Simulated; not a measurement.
# YCl6LiCs2, r2SCAN: a self-consistent calculation at fixed positions

Program: an electronic-structure code (development build), plane waves with its own PAW datasets. The cell is a slab in vacuum. It was generated, and needn't be a real material.

## Input

Lengths are in Å, energies in eV and positions fractional. Keys for the starting density, mixing and convergence are left out.

```yaml
crystal:
  lattice:
    - [7.496133, 0.0, 0.0]
    - [3.32413, -6.493426, 0.0]
    - [0.0, 0.0, 17.493233]
  atoms:
    - { symbol: "Y", position: [0.036909, 0.178753, 0.122673] }
    - { symbol: Cl, position: [0.289942, 0.303873, 0.035541] }
    - { symbol: Cl, position: [0.466762, 0.942504, 0.22648] }
    - { symbol: Cl, position: [0.911505, 0.931002, 0.205553] }
    - { symbol: Cl, position: [0.765164, 0.308171, 0.044089] }
    - { symbol: Cl, position: [0.924901, 0.461927, 0.212814] }
    - { symbol: Cl, position: [0.305276, 0.780377, 0.046867] }
    - { symbol: Li, position: [0.753066, 0.803849, 0.327391] }
    - { symbol: Cs, position: [0.426053, 0.450982, 0.201567] }
    - { symbol: Cs, position: [0.73492, 0.865374, 0.045028] }
kpoints:
  mp_grid: { grid: [3, 3, 1], shift: [0.5, 0.0, 0.0] }
magnetization:
  spin_polarized: false
scf:
  occupations: { method: fermi_dirac }
  lower_state_search: "off"
hamiltonian:
  pseudopotentials: { kind: paw }
  xc: r2scan
basis:
  ecutwfc: 500
```

## Result

- Free energy: -21958.3956 eV per cell, -2195.8396 eV per atom (its zero depends on the PAW datasets)
- Energy extrapolated to zero smearing: -21958.3956 eV per cell
- Valence electrons: 74
- k-points at the start of the run: 5
- Spin: not polarised

Electrons near each atom are the smooth valence density's integral over a sphere (radii in Å: Y 1.40, Cl 1.28, Li 1.40, Cs 1.40). The spheres may overlap, only waves up to 11 Å⁻¹ are summed, and the values aren't ionic charges.

| Atom | Electrons |
|---|---|
| Y 1 | 8.91 |
| Cl 2 | 6.20 |
| Cl 3 | 6.20 |
| Cl 4 | 6.23 |
| Cl 5 | 6.35 |
| Cl 6 | 6.29 |
| Cl 7 | 6.19 |
| Li 8 | 2.20 |
| Cs 9 | 6.68 |
| Cs 10 | 6.69 |

Long-wave Fourier components of the smooth valence density, as its integral over the cell times exp(-iG·r), in electrons:

| h k l | d, Å | Re | Im |
|---|---|---|---|
| 0 0 1 | 17.493 | 42.0 | -46.2 |
| 0 0 2 | 8.747 | -1.91 | -34.5 |
| 1 0 0 | 6.673 | 3.40 | 2.77 |
| 0 1 0 | 6.493 | 5.09 | -4.92 |
| 1 1 0 | 6.307 | -1.67 | -3.85 |
| 1 0 1 | 6.234 | 5.32 | -4.81 |
| 1 0 -1 | 6.234 | -0.36 | 2.26 |
| 0 1 1 | 6.088 | 0.76 | -10.1 |
| 0 1 -1 | 6.088 | 4.51 | -3.73 |
| 1 1 1 | 5.933 | 0.12 | -1.39 |
| 1 1 -1 | 5.933 | 5.79 | -5.58 |
| 0 0 3 | 5.831 | -2.53 | -5.22 |
| 1 0 2 | 5.305 | -3.36 | -8.93 |
| 1 0 -2 | 5.305 | 0.21 | 3.50 |

This state isn't known to be the ground state.
